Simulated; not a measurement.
# Br4Rb2I2Pd, revPBE +U: a self-consistent calculation at fixed positions

Program: an electronic-structure code (development build), plane waves with its own PAW datasets. The cell matches entry 1535202 of the Crystallography Open Database, at 1.046 times its volume per atom.

## Input

Lengths are in Å, energies in eV and positions fractional. Keys for the starting density, mixing and convergence are left out.

```yaml
crystal:
  lattice:
    - [-4.268871, 4.268871, 4.580031]
    - [4.268871, -4.268871, 4.580031]
    - [4.268871, 4.268871, -4.580031]
  atoms:
    - { symbol: Br, position: [0.2043, 0.2043, 0.4086] }
    - { symbol: Br, position: [0.2043, 0.7957, 0.0] }
    - { symbol: Br, position: [0.7957, 0.7957, 0.5914] }
    - { symbol: Br, position: [0.7957, 0.2043, 0.0] }
    - { symbol: Rb, position: [0.25, 0.75, 0.5] }
    - { symbol: Rb, position: [0.75, 0.25, 0.5] }
    - { symbol: I, position: [0.3473, 0.3473, 0.0] }
    - { symbol: I, position: [0.6527, 0.6527, 0.0] }
    - { symbol: Pd, position: [0.0, 0.0, 0.0] }
kpoints:
  mp_grid: { grid: [3, 3, 3], shift: [0.0, 0.0, 0.0] }
magnetization:
  spin_polarized: false
scf:
  occupations: { method: fermi_dirac }
  lower_state_search: "off"
hamiltonian:
  pseudopotentials: { kind: paw }
  xc: revpbe
  hubbard: { projectors: atomic, sites: [{ species: Pd, l: d, u_eff: 1.93 }] }
basis:
  ecutwfc: 420
```

## Result

- Free energy: -39719.9689 eV per cell, -4413.3299 eV per atom (its zero depends on the PAW datasets)
- Energy extrapolated to zero smearing: -39719.9662 eV per cell
- Valence electrons: 98
- k-points at the start of the run: 6
- Spin: not polarised

Electrons near each atom are the smooth valence density's integral over a sphere (radii in Å: Br 1.40, Rb 1.40, I 1.40, Pd 1.40). The spheres may overlap, only waves up to 11 Å⁻¹ are summed, and the values aren't ionic charges.

| Atom | Electrons |
|---|---|
| Br 1 | 6.09 |
| Br 2 | 6.09 |
| Br 3 | 6.09 |
| Br 4 | 6.09 |
| Rb 5 | 7.43 |
| Rb 6 | 7.43 |
| I 7 | 15.02 |
| I 8 | 15.02 |
| Pd 9 | 17.31 |

Eigenvalues of the Hubbard occupation matrices (for one spin):

- Pd 9 4d: 0.79 0.95 0.99 1.00 1.00

Long-wave Fourier components of the smooth valence density, as its integral over the cell times exp(-iG·r), in electrons:

| h k l | d, Å | Re | Im |
|---|---|---|---|
| 0 1 0 | 6.245 | 5.62 | 0.00 |
| 0 1 -1 | 6.245 | 5.62 | 0.00 |
| 1 0 0 | 6.245 | 5.62 | 0.00 |
| 1 0 -1 | 6.245 | 5.62 | 0.00 |
| 0 0 1 | 6.037 | 33.0 | 0.00 |
| 1 -1 0 | 6.037 | 33.0 | 0.00 |
| 1 1 -1 | 4.580 | 12.6 | 0.00 |
| 1 -1 1 | 4.269 | 35.9 | 0.00 |
| 1 -1 -1 | 4.269 | 35.9 | 0.00 |
| 0 2 -1 | 3.649 | 16.6 | 0.00 |
| 1 1 0 | 3.649 | 16.6 | 0.00 |
| 1 1 -2 | 3.649 | 16.6 | 0.00 |
| 2 0 -1 | 3.649 | 16.6 | 0.00 |
| 0 1 1 | 3.524 | -3.74 | 0.00 |

This state isn't known to be the ground state.
